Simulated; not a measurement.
# Sr2MnMoO6, r2SCAN +U: a self-consistent calculation at fixed positions

Program: an electronic-structure code (development build), plane waves with its own PAW datasets. The cell is a known structure type with other elements put in, at an estimated volume. It was generated, and needn't be a real material.

## Input

Lengths are in Å, energies in eV and positions fractional. Keys for the starting density, mixing and convergence are left out.

```yaml
crystal:
  lattice:
    - [0.0, 5.51532, 0.0]
    - [5.51532, 0.0, 0.0]
    - [2.75766, 2.75766, -3.942095]
  atoms:
    - { symbol: Sr, position: [0.75, 0.25, 0.5] }
    - { symbol: Sr, position: [0.25, 0.75, 0.5] }
    - { symbol: Mn, position: [0.0, 0.0, 0.0] }
    - { symbol: Mo, position: [0.5, 0.5, 0.0] }
    - { symbol: O, position: [0.26114, 0.26114, 0.47772] }
    - { symbol: O, position: [0.73886, 0.73886, 0.52228] }
    - { symbol: O, position: [0.29333, 0.22558, 0.0] }
    - { symbol: O, position: [0.22558, 0.70667, 0.0] }
    - { symbol: O, position: [0.70667, 0.77442, 0.0] }
    - { symbol: O, position: [0.77442, 0.29333, 0.0] }
kpoints:
  mp_grid: { grid: [4, 4, 5], shift: [0.5, 0.5, 0.5] }
magnetization:
  spin_polarized: false
scf:
  occupations: { method: fermi_dirac, width: 0.1018 }
  lower_state_search: "off"
hamiltonian:
  pseudopotentials: { kind: paw }
  xc: r2scan
  hubbard:
    projectors: all-electron-ortho-atomic
    sites:
      - { species: Mn, l: d, u_eff: 1.89 }
      - { species: Mo, l: d, u_eff: 3.11 }
basis:
  ecutwfc: 500
```

## Result

- Free energy: -19397.4070 eV per cell, -1939.7407 eV per atom (its zero depends on the PAW datasets)
- Energy extrapolated to zero smearing: -19397.3226 eV per cell
- Valence electrons: 85
- k-points at the start of the run: 40
- Spin: not polarised

Electrons near each atom are the smooth valence density's integral over a sphere (radii in Å: Sr 1.40, Mn 1.40, Mo 1.40, O 0.95). The spheres may overlap, only waves up to 11 Å⁻¹ are summed, and the values aren't ionic charges.

| Atom | Electrons |
|---|---|
| Sr 1 | 8.05 |
| Sr 2 | 8.05 |
| Mn 3 | 14.85 |
| Mo 4 | 14.07 |
| O 5 | 5.80 |
| O 6 | 5.80 |
| O 7 | 5.80 |
| O 8 | 5.80 |
| O 9 | 5.80 |
| O 10 | 5.80 |

Eigenvalues of the Hubbard occupation matrices (for one spin):

- Mn 3 3d: 0.17 0.18 0.66 0.88 0.88
- Mo 4 4d: 0.39 0.40 0.41 0.41 0.42

Long-wave Fourier components of the smooth valence density, as the integral over the cell of the density times exp(-iG·r), in electrons:

| h k l | d, Å | Re | Im |
|---|---|---|---|
| 0 1 0 | 4.519 | 0.25 | 0.00 |
| 0 1 1 | 4.519 | 0.25 | 0.00 |
| 1 0 0 | 4.519 | 0.25 | 0.00 |
| 1 0 1 | 4.519 | 0.25 | 0.00 |
| 0 0 1 | 3.942 | 19.4 | 0.00 |
| 1 1 1 | 3.900 | 18.4 | 0.00 |
| 1 -1 0 | 3.900 | 18.4 | 0.00 |
| 1 1 0 | 2.772 | 15.8 | 0.00 |
| 1 1 2 | 2.772 | 15.9 | 0.00 |
| 1 -1 1 | 2.772 | 15.9 | 0.00 |
| 1 -1 -1 | 2.772 | 15.9 | 0.00 |
| 0 2 1 | 2.758 | 18.1 | 0.00 |
| 2 0 1 | 2.758 | 18.1 | 0.00 |
| 0 1 2 | 2.373 | 3.82 | 0.00 |

A later search on this cell and these settings reached a state 1.9 meV per atom lower, so the state above isn't the ground state. Spin polarisation was switched off, and a magnetic state may lie much lower.
